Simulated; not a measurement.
# In2Li4Au2, PBE: a self-consistent calculation at fixed positions

Program: an electronic-structure code (development build), plane waves with its own PAW datasets. The cell is strained, with displaced atoms. It was generated, and needn't be a real material.

## Input

Lengths are in Å, energies in eV and positions fractional. Keys for the starting density, mixing and convergence are left out.

```yaml
crystal:
  lattice:
    - [-3.408386, 6.252683, 3.295381]
    - [2.969892, -0.086038, 3.028962]
    - [3.013348, 2.993569, -0.129494]
  atoms:
    - { symbol: In, position: [0.997082, 0.995508, 0.979626] }
    - { symbol: In, position: [0.525242, 0.477592, 0.001445] }
    - { symbol: Li, position: [0.115575, 0.3743, 0.23649] }
    - { symbol: Li, position: [0.626525, 0.819478, 0.298159] }
    - { symbol: Au, position: [0.370082, 0.128948, 0.727624] }
    - { symbol: Au, position: [0.863602, 0.647566, 0.717679] }
    - { symbol: Li, position: [0.262773, 0.743962, 0.479288] }
    - { symbol: Li, position: [0.746919, 0.268225, 0.479485] }
kpoints:
  mp_grid: { grid: [3, 5, 5], shift: [0.0, 0.0, 0.0] }
magnetization:
  spin_polarized: false
scf:
  occupations: { method: fermi_dirac }
  lower_state_search: "off"
hamiltonian:
  pseudopotentials: { kind: paw }
  xc: pbe
basis:
  ecutwfc: 420
```

## Result

- Free energy: -38315.7226 eV per cell, -4789.4653 eV per atom (its zero depends on the PAW datasets)
- Energy extrapolated to zero smearing: -38315.6808 eV per cell
- Valence electrons: 76
- k-points at the start of the run: 38
- Spin: not polarised

Electrons near each atom are the smooth valence density's integral over a sphere (radii in Å: In 1.40, Li 1.40, Au 1.40). The spheres may overlap, only waves up to 11 Å⁻¹ are summed, and the values aren't ionic charges.

| Atom | Electrons |
|---|---|
| In 1 | 11.73 |
| In 2 | 11.76 |
| Li 3 | 2.88 |
| Li 4 | 3.04 |
| Au 5 | 17.98 |
| Au 6 | 18.10 |
| Li 7 | 2.97 |
| Li 8 | 3.07 |

Long-wave Fourier components of the smooth valence density, as its integral over the cell times exp(-iG·r), in electrons:

| h k l | d, Å | Re | Im |
|---|---|---|---|
| 1 0 0 | 7.528 | -0.53 | 2.69 |
| 2 0 0 | 3.764 | 10.6 | 21.1 |
| 0 1 0 | 3.723 | 0.40 | 0.46 |
| 1 0 1 | 3.694 | 0.12 | 0.85 |
| 0 0 1 | 3.620 | 8.19 | 23.1 |
| 0 1 1 | 3.596 | -0.32 | 0.65 |
| 1 -1 0 | 3.559 | 17.0 | -25.1 |
| 1 1 1 | 3.427 | 15.9 | -20.8 |
| 1 1 0 | 3.152 | -8.48 | -0.05 |
| 1 -1 -1 | 3.089 | -8.87 | -2.70 |
| 2 0 1 | 3.078 | -7.86 | -7.23 |
| 1 0 -1 | 2.954 | 0.51 | -0.25 |
| 2 -1 0 | 2.874 | 2.10 | 5.78 |
| 2 1 1 | 2.792 | -0.03 | 3.11 |

This state isn't known to be the ground state.
